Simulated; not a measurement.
# CsF, BLYP: a self-consistent calculation at fixed positions

Program: an electronic-structure code (development build), plane waves with its own PAW datasets. The cell is strained, with displaced atoms. It was generated, and needn't be a real material.

## Input

Lengths are in Å, energies in eV and positions fractional. Keys for the starting density, mixing and convergence are left out.

```yaml
crystal:
  lattice:
    - [0.0385, 3.007774, 3.046438]
    - [3.036486, 0.041924, 3.043013]
    - [3.039617, 3.00748, 0.038793]
  atoms:
    - { symbol: Cs, position: [0.988501, 0.019627, 0.98736] }
    - { symbol: F, position: [0.492835, 0.536886, 0.474053] }
kpoints:
  mp_grid: { grid: [5, 5, 5], shift: [0.5, 0.0, 0.5] }
magnetization:
  spin_polarized: false
scf:
  occupations: { method: gaussian, width: 0.2198 }
  lower_state_search: "off"
hamiltonian:
  pseudopotentials: { kind: paw }
  xc: blyp
basis:
  ecutwfc: 420
```

## Result

- Free energy: -6502.7999 eV per cell, -3251.4000 eV per atom (its zero depends on the PAW datasets)
- Energy extrapolated to zero smearing: -6502.7999 eV per cell
- Valence electrons: 16
- k-points at the start of the run: 63
- Spin: not polarised

Electrons near each atom are the smooth valence density's integral over a sphere (radii in Å: Cs 1.40, F 0.96). The spheres may overlap, only waves up to 11 Å⁻¹ are summed, and the values aren't ionic charges.

| Atom | Electrons |
|---|---|
| Cs 1 | 6.70 |
| F 2 | 6.67 |

Long-wave Fourier components of the smooth valence density, as the integral over the cell of the density times exp(-iG·r), in electrons:

| h k l | d, Å | Re | Im |
|---|---|---|---|
| 1 1 1 | 3.522 | -2.07 | 0.25 |
| 1 0 0 | 3.462 | -2.13 | 0.01 |
| 0 0 1 | 3.462 | -2.05 | -0.66 |
| 0 1 0 | 3.457 | -2.00 | 0.90 |
| 1 1 0 | 3.025 | 8.62 | -1.20 |
| 0 1 1 | 3.018 | 8.68 | -0.52 |
| 1 0 1 | 2.986 | 8.44 | 1.61 |
| 1 2 1 | 2.149 | 5.13 | -1.18 |
| 2 1 1 | 2.140 | 5.22 | 0.19 |
| 1 1 2 | 2.138 | 5.17 | 0.69 |
| 1 0 -1 | 2.124 | 5.12 | -0.51 |
| 0 1 -1 | 2.111 | 4.75 | -1.80 |
| 1 -1 0 | 2.108 | 4.90 | 1.32 |
| 2 2 1 | 1.837 | -3.24 | 0.74 |

This state isn't known to be the ground state.
